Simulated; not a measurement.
# ScSe3Mn, CAM-B3LYP: a self-consistent calculation at fixed positions

Program: an electronic-structure code (development build), plane waves with its own PAW datasets. The cell is a known structure type with other elements put in, at an estimated volume. It was generated, and needn't be a real material.

## Input

Lengths are in Å, energies in eV and positions fractional. Keys for the starting density, mixing and convergence are left out.

```yaml
crystal:
  lattice:
    - [4.91172, 0.0, 0.0]
    - [0.0, 4.91172, 0.0]
    - [0.0, 0.0, 4.91172]
  atoms:
    - { symbol: Sc, position: [0.0, 0.0, 0.0] }
    - { symbol: Se, position: [0.0, 0.5, 0.5] }
    - { symbol: Se, position: [0.5, 0.0, 0.5] }
    - { symbol: Se, position: [0.5, 0.5, 0.0] }
    - { symbol: Mn, position: [0.5, 0.5, 0.5] }
kpoints:
  mp_grid: { grid: [2, 2, 2], shift: [0, 0, 0] }
magnetization:
  spin_polarized: false
scf:
  occupations: { method: fermi_dirac }
hamiltonian:
  pseudopotentials: { kind: paw }
  xc: cam_b3lyp
basis:
  ecutwfc: 420
```

## Result

The hybrid ran on the mesh above. Its free energy and density were then corrected to a 4×4×4 mesh, by adding the change that a BLYP run showed between the two meshes.

- Free energy: -22490.5175 eV per cell, -4498.1035 eV per atom (its zero depends on the PAW datasets)
- Valence electrons: 74
- k-points at the start of the run: 4
- Spin: not polarised

Electrons near each atom are the smooth valence density's integral over a sphere (radii in Å: Sc 1.40, Se 1.40, Mn 1.40). The spheres may overlap, only waves up to 11 Å⁻¹ are summed, and the values aren't ionic charges.

| Atom | Electrons |
|---|---|
| Sc 1 | 8.88 |
| Se 2 | 14.98 |
| Se 3 | 14.98 |
| Se 4 | 14.98 |
| Mn 5 | 14.69 |

Long-wave Fourier components of the smooth valence density, as its integral over the cell times exp(-iG·r), in electrons:

| h k l | d, Å | Re | Im |
|---|---|---|---|
| 0 0 1 | 4.912 | -18.3 | 0.00 |
| 0 1 0 | 4.912 | -18.3 | 0.00 |
| 1 0 0 | 4.912 | -18.3 | 0.00 |
| 0 1 1 | 3.473 | 6.10 | 0.00 |
| 0 1 -1 | 3.473 | 6.10 | 0.00 |
| 1 0 1 | 3.473 | 6.10 | 0.00 |
| 1 0 -1 | 3.473 | 6.10 | 0.00 |
| 1 1 0 | 3.473 | 6.10 | 0.00 |
| 1 -1 0 | 3.473 | 6.10 | 0.00 |
| 1 1 1 | 2.836 | 27.2 | 0.00 |
| 1 1 -1 | 2.836 | 27.2 | 0.00 |
| 1 -1 1 | 2.836 | 27.2 | 0.00 |
| 1 -1 -1 | 2.836 | 27.2 | 0.00 |
| 0 0 2 | 2.456 | 42.3 | 0.00 |

This state isn't known to be the ground state.
